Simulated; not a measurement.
# As2Al2O9Rb2, a composed functional: a self-consistent calculation at fixed positions

Program: an electronic-structure code (development build), plane waves with its own PAW datasets. The cell is disordered. It was generated, and needn't be a real material.

## Input

Lengths are in Å, energies in eV and positions fractional. Keys for the starting density, mixing and convergence are left out.

```yaml
crystal:
  lattice:
    - [6.097981, 0.002867, 0.420249]
    - [0.281634, 7.506386, -1.399791]
    - [-0.614713, -0.559603, 6.185589]
  atoms:
    - { symbol: As, position: [0.983836, 0.649756, 0.682913] }
    - { symbol: As, position: [0.020921, 0.130125, 0.913408] }
    - { symbol: Al, position: [0.663199, 0.894449, 0.871037] }
    - { symbol: Al, position: [0.305672, 0.386789, 0.597892] }
    - { symbol: O, position: [0.228655, 0.546007, 0.981872] }
    - { symbol: O, position: [0.266035, 0.447503, 0.245673] }
    - { symbol: O, position: [0.334252, 0.293423, 0.935012] }
    - { symbol: O, position: [0.447036, 0.91041, 0.188629] }
    - { symbol: O, position: [0.57259, 0.209658, 0.731424] }
    - { symbol: O, position: [0.300417, 0.71271, 0.278715] }
    - { symbol: O, position: [0.68227, 0.45731, 0.654014] }
    - { symbol: O, position: [0.358165, 0.701918, 0.814005] }
    - { symbol: O, position: [0.264649, 0.841233, 0.59873] }
    - { symbol: Rb, position: [0.908238, 0.054959, 0.384485] }
    - { symbol: Rb, position: [0.741905, 0.520934, 0.15757] }
kpoints:
  mp_grid: { grid: [3, 3, 3], shift: [0.5, 0.0, 0.5] }
magnetization:
  spin_polarized: false
scf:
  occupations: { method: methfessel_paxton, width: 0.224 }
  lower_state_search: "off"
hamiltonian:
  pseudopotentials: { kind: paw }
  xc: { exchange: { rpw86: 0.11, pbe: 0.89 }, correlation: pbe }
basis:
  ecutwfc: 420
```

## Result

- Free energy: -22423.8400 eV per cell, -1494.9227 eV per atom (its zero depends on the PAW datasets)
- Energy extrapolated to zero smearing: -22423.8419 eV per cell
- Valence electrons: 108
- k-points at the start of the run: 14
- Spin: not polarised

Electrons near each atom are the smooth valence density's integral over a sphere (radii in Å: As 1.40, Al 1.40, O 0.95, Rb 1.40). The spheres may overlap, only waves up to 11 Å⁻¹ are summed, and the values aren't ionic charges.

| Atom | Electrons |
|---|---|
| As 1 | 13.57 |
| As 2 | 13.57 |
| Al 3 | 1.58 |
| Al 4 | 1.58 |
| O 5 | 5.28 |
| O 6 | 5.29 |
| O 7 | 5.28 |
| O 8 | 5.28 |
| O 9 | 5.29 |
| O 10 | 5.16 |
| O 11 | 5.35 |
| O 12 | 5.31 |
| O 13 | 5.25 |
| Rb 14 | 7.47 |
| Rb 15 | 7.45 |

Long-wave Fourier components of the smooth valence density, as its integral over the cell times exp(-iG·r), in electrons:

| h k l | d, Å | Re | Im |
|---|---|---|---|
| 0 1 0 | 7.349 | -10.6 | 5.46 |
| 1 0 0 | 6.109 | 9.22 | -14.8 |
| 0 0 1 | 6.002 | 9.96 | 15.8 |
| 0 1 -1 | 5.431 | -2.30 | -9.30 |
| 1 1 0 | 4.738 | 14.4 | 1.31 |
| 1 -1 0 | 4.659 | -5.35 | 2.77 |
| 1 0 -1 | 4.334 | 1.18 | -18.2 |
| 1 0 1 | 4.230 | -3.16 | 0.61 |
| 1 1 -1 | 4.130 | 3.43 | -6.55 |
| 0 1 1 | 4.129 | 1.02 | -14.0 |
| 1 -1 1 | 3.991 | 27.8 | 12.0 |
| 0 2 0 | 3.675 | 1.18 | -17.9 |
| 0 2 -1 | 3.602 | -15.2 | 10.8 |
| 1 -1 -1 | 3.433 | -4.72 | 16.2 |

This state isn't known to be the ground state.
